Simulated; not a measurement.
# N4Cd2S8, r2SCAN: a self-consistent calculation at fixed positions

Program: an electronic-structure code (development build), plane waves with its own PAW datasets. The cell is a known structure type with other elements put in, then strained and with its atoms displaced. It was generated, and needn't be a real material.

## Input

Lengths are in Å, energies in eV and positions fractional. Keys for the starting density, mixing and convergence are left out.

```yaml
crystal:
  lattice:
    - [-9.322435, -0.224296, 0.103183]
    - [-0.14348, -4.631233, 2.847402]
    - [0.078842, 4.65139, 2.879296]
  atoms:
    - { symbol: "N", position: [0.976925, 0.024487, 0.031169] }
    - { symbol: "N", position: [0.514251, 0.006891, 0.014521] }
    - { symbol: "N", position: [0.767239, 0.743948, 0.293852] }
    - { symbol: "N", position: [0.262924, 0.296449, 0.741492] }
    - { symbol: Cd, position: [0.741839, 0.355328, 0.721724] }
    - { symbol: Cd, position: [0.259872, 0.740992, 0.380712] }
    - { symbol: S, position: [0.903881, 0.538595, 0.121392] }
    - { symbol: S, position: [0.061029, 0.105613, 0.596225] }
    - { symbol: S, position: [0.569886, 0.54819, 0.100818] }
    - { symbol: S, position: [0.409851, 0.068891, 0.542181] }
    - { symbol: S, position: [0.777791, 0.178834, 0.293735] }
    - { symbol: S, position: [0.236678, 0.295348, 0.061271] }
    - { symbol: S, position: [0.72715, 0.816678, 0.724393] }
    - { symbol: S, position: [0.25406, 0.684583, 0.809937] }
kpoints:
  mp_grid: { grid: [2, 4, 4], shift: [0.5, 0.5, 0.5] }
magnetization:
  spin_polarized: false
scf:
  occupations: { method: fermi_dirac, width: 0.0335 }
  lower_state_search: "off"
hamiltonian:
  pseudopotentials: { kind: paw }
  xc: r2scan
basis:
  ecutwfc: 500
```

## Result

- Free energy: -25300.5378 eV per cell, -1807.1813 eV per atom (its zero depends on the PAW datasets)
- Energy extrapolated to zero smearing: -25300.5174 eV per cell
- Valence electrons: 108
- k-points at the start of the run: 16
- Spin: not polarised

Electrons near each atom are the smooth valence density's integral over a sphere (radii in Å: N 1.02, Cd 1.40, S 1.32). The spheres may overlap, only waves up to 11 Å⁻¹ are summed, and the values aren't ionic charges.

| Atom | Electrons |
|---|---|
| N 1 | 4.16 |
| N 2 | 4.11 |
| N 3 | 4.75 |
| N 4 | 4.90 |
| Cd 5 | 19.13 |
| Cd 6 | 19.19 |
| S 7 | 5.65 |
| S 8 | 5.06 |
| S 9 | 5.05 |
| S 10 | 5.55 |
| S 11 | 5.29 |
| S 12 | 5.54 |
| S 13 | 5.02 |
| S 14 | 5.19 |

Long-wave Fourier components of the smooth valence density, as its integral over the cell times exp(-iG·r), in electrons:

| h k l | d, Å | Re | Im |
|---|---|---|---|
| 1 0 0 | 9.313 | -1.58 | 1.44 |
| 0 0 1 | 4.889 | -5.65 | 4.54 |
| 0 1 0 | 4.855 | -4.46 | 0.73 |
| 2 0 0 | 4.656 | -40.0 | 3.63 |
| 0 1 -1 | 4.637 | -26.8 | -3.05 |
| 1 1 0 | 4.386 | 19.0 | -10.8 |
| 1 0 -1 | 4.340 | 13.5 | 10.1 |
| 1 0 1 | 4.318 | -12.4 | 6.88 |
| 1 1 -1 | 4.233 | -19.9 | 2.86 |
| 1 -1 0 | 4.229 | -17.4 | -5.27 |
| 1 -1 1 | 4.074 | 22.0 | 3.69 |
| 2 1 0 | 3.438 | 15.3 | -3.41 |
| 2 0 -1 | 3.382 | 12.1 | 5.24 |
| 2 1 -1 | 3.368 | 20.0 | -1.41 |

This state isn't known to be the ground state.
